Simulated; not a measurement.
# Ba2MnClO2, PBE with spin-orbit coupling: a self-consistent calculation at fixed positions

Program: an electronic-structure code (development build), plane waves with its own PAW datasets. The cell is a known structure type with other elements put in, at an estimated volume. It was generated, and needn't be a real material.

## Input

Lengths are in Å, energies in eV and positions fractional. Keys for the starting density, mixing and convergence are left out.

```yaml
crystal:
  lattice:
    - [2.1132723, 3.66029241, 0.0]
    - [-2.1132723, 3.66029241, 0.0]
    - [0.0, -2.44019527, 9.43967656]
  atoms:
    - { symbol: Ba, position: [0.255, 0.255, 0.765] }
    - { symbol: Ba, position: [0.745, 0.745, 0.235] }
    - { symbol: Mn, position: [0.5, 0.5, 0.5], spin: 4.5, spin_axis: [0.0, -0.25028, 0.96817] }
    - { symbol: Cl, position: [0.0, 0.0, 0.0] }
    - { symbol: O, position: [0.437, 0.437, 0.311] }
    - { symbol: O, position: [0.563, 0.563, 0.689] }
kpoints:
  mp_grid: { grid: [5, 5, 2], shift: [0.5, 0.5, 0.0] }
magnetization:
  noncollinear: true
  spin_orbit: true
scf:
  occupations: { method: fermi_dirac }
hamiltonian:
  pseudopotentials: { kind: paw_fr }
  xc: pbe
basis:
  ecutwfc: 420
```

## Result

- Free energy: -18029.7878 eV per cell, -3004.9646 eV per atom (its zero depends on the PAW datasets)
- Energy extrapolated to zero smearing: -18029.7748 eV per cell
- Valence electrons: 54
- k-points at the start of the run: 18
- Spin: spinor wavefunctions
- Total spin moment of the cell: about (0.0, -0.1, 4.0) μB

Electrons near each atom are the smooth valence density's integral over a sphere (radii in Å: Ba 1.40, Mn 1.40, Cl 1.28, O 0.95). The spheres may overlap, only waves up to 11 Å⁻¹ are summed, and the values aren't ionic charges. The spin moments are the program's own, under a smooth weight round each atom that overlaps its neighbours', so an atom can show some of a neighbour's spin and they needn't add up to the total.

| Atom | Electrons | Spin moment (x, y, z), μB |
|---|---|---|
| Ba 1 | 7.43 | 0.00, 0.00, 0.01 |
| Ba 2 | 7.43 | 0.00, 0.00, 0.01 |
| Mn 3 | 15.05 | 0.00, -0.13, 3.44 |
| Cl 4 | 6.24 | 0.00, 0.00, 0.00 |
| O 5 | 5.73 | 0.00, -0.01, 0.36 |
| O 6 | 5.73 | 0.00, -0.01, 0.36 |

Long-wave Fourier components of the smooth valence density, as its integral over the cell times exp(-iG·r), in electrons:

| h k l | d, Å | Re | Im |
|---|---|---|---|
| 0 0 1 | 9.440 | -10.6 | 0.00 |
| 0 0 2 | 4.720 | -2.02 | 0.00 |
| 0 1 0 | 3.630 | -16.6 | 0.00 |
| 1 0 0 | 3.630 | -16.6 | 0.00 |
| 1 1 -1 | 3.630 | -16.6 | 0.00 |
| 0 1 -1 | 3.544 | 13.6 | 0.00 |
| 1 0 -1 | 3.544 | 13.6 | 0.00 |
| 1 1 0 | 3.544 | 13.6 | 0.00 |
| 0 1 1 | 3.251 | 22.5 | 0.00 |
| 1 0 1 | 3.251 | 22.5 | 0.00 |
| 1 1 -2 | 3.251 | 22.5 | 0.00 |
| 0 0 3 | 3.147 | -0.46 | 0.00 |
| 0 1 -2 | 3.074 | -4.17 | 0.00 |
| 1 0 -2 | 3.074 | -4.17 | 0.00 |

This state isn't known to be the ground state.
